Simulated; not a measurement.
# P8Cd6, a composed functional: a self-consistent calculation at fixed positions

Program: an electronic-structure code (development build), plane waves with its own PAW datasets. The cell is a known structure type with other elements put in, at an estimated volume. It was generated, and needn't be a real material.

## Input

Lengths are in Å, energies in eV and positions fractional. Keys for the starting density, mixing and convergence are left out.

```yaml
crystal:
  lattice:
    - [-4.134774, 4.134774, 4.134774]
    - [4.134774, -4.134774, 4.134774]
    - [4.134774, 4.134774, -4.134774]
  atoms:
    - { symbol: P, position: [0.166, 0.166, 0.166] }
    - { symbol: P, position: [0.834, 0.5, 0.0] }
    - { symbol: P, position: [0.5, 0.0, 0.334] }
    - { symbol: P, position: [0.0, 0.834, 0.5] }
    - { symbol: P, position: [0.334, 0.5, 0.0] }
    - { symbol: P, position: [0.666, 0.666, 0.666] }
    - { symbol: P, position: [0.0, 0.334, 0.5] }
    - { symbol: P, position: [0.5, 0.0, 0.834] }
    - { symbol: Cd, position: [0.25, 0.625, 0.375] }
    - { symbol: Cd, position: [0.375, 0.25, 0.625] }
    - { symbol: Cd, position: [0.75, 0.875, 0.125] }
    - { symbol: Cd, position: [0.125, 0.75, 0.875] }
    - { symbol: Cd, position: [0.625, 0.375, 0.25] }
    - { symbol: Cd, position: [0.875, 0.125, 0.75] }
kpoints:
  mp_grid: { grid: [3, 3, 3], shift: [0.5, 0.5, 0.5] }
magnetization:
  spin_polarized: false
scf:
  occupations: { method: fermi_dirac }
  lower_state_search: "off"
hamiltonian:
  pseudopotentials: { kind: paw }
  xc: { exchange: { pbe: 0.32, slater: 0.68 }, correlation: pbe }
basis:
  ecutwfc: 420
```

## Result

- Free energy: -54540.7969 eV per cell, -3895.7712 eV per atom (its zero depends on the PAW datasets)
- Energy extrapolated to zero smearing: -54540.6867 eV per cell
- Valence electrons: 160
- k-points at the start of the run: 4
- Spin: not polarised

Electrons near each atom are the smooth valence density's integral over a sphere (radii in Å: P 1.39, Cd 1.40). The spheres may overlap, only waves up to 11 Å⁻¹ are summed, and the values aren't ionic charges.

| Atom | Electrons |
|---|---|
| P 1 | 4.08 |
| P 2 | 4.08 |
| P 3 | 4.08 |
| P 4 | 4.08 |
| P 5 | 4.08 |
| P 6 | 4.08 |
| P 7 | 4.08 |
| P 8 | 4.08 |
| Cd 9 | 18.70 |
| Cd 10 | 18.70 |
| Cd 11 | 18.70 |
| Cd 12 | 18.70 |
| Cd 13 | 18.70 |
| Cd 14 | 18.70 |

Long-wave Fourier components of the smooth valence density, as its integral over the cell times exp(-iG·r), in electrons:

| h k l | d, Å | Re | Im |
|---|---|---|---|
| 0 1 1 | 3.376 | 22.5 | 37.1 |
| 0 1 -2 | 3.376 | 22.5 | 37.1 |
| 0 2 -1 | 3.376 | -22.5 | 37.1 |
| 1 0 1 | 3.376 | 22.5 | 37.1 |
| 1 0 -2 | 3.376 | -22.5 | -37.1 |
| 1 1 0 | 3.376 | 22.5 | 37.1 |
| 1 1 -2 | 3.376 | -22.5 | -37.1 |
| 1 -2 0 | 3.376 | 22.5 | 37.1 |
| 1 -2 1 | 3.376 | -22.5 | -37.1 |
| 2 0 -1 | 3.376 | 22.5 | -37.1 |
| 2 -1 0 | 3.376 | -22.5 | 37.1 |
| 2 -1 -1 | 3.376 | -22.5 | 37.1 |
| 0 0 2 | 2.924 | -23.1 | 0.00 |
| 0 2 0 | 2.924 | -23.1 | 0.00 |

This state isn't known to be the ground state.
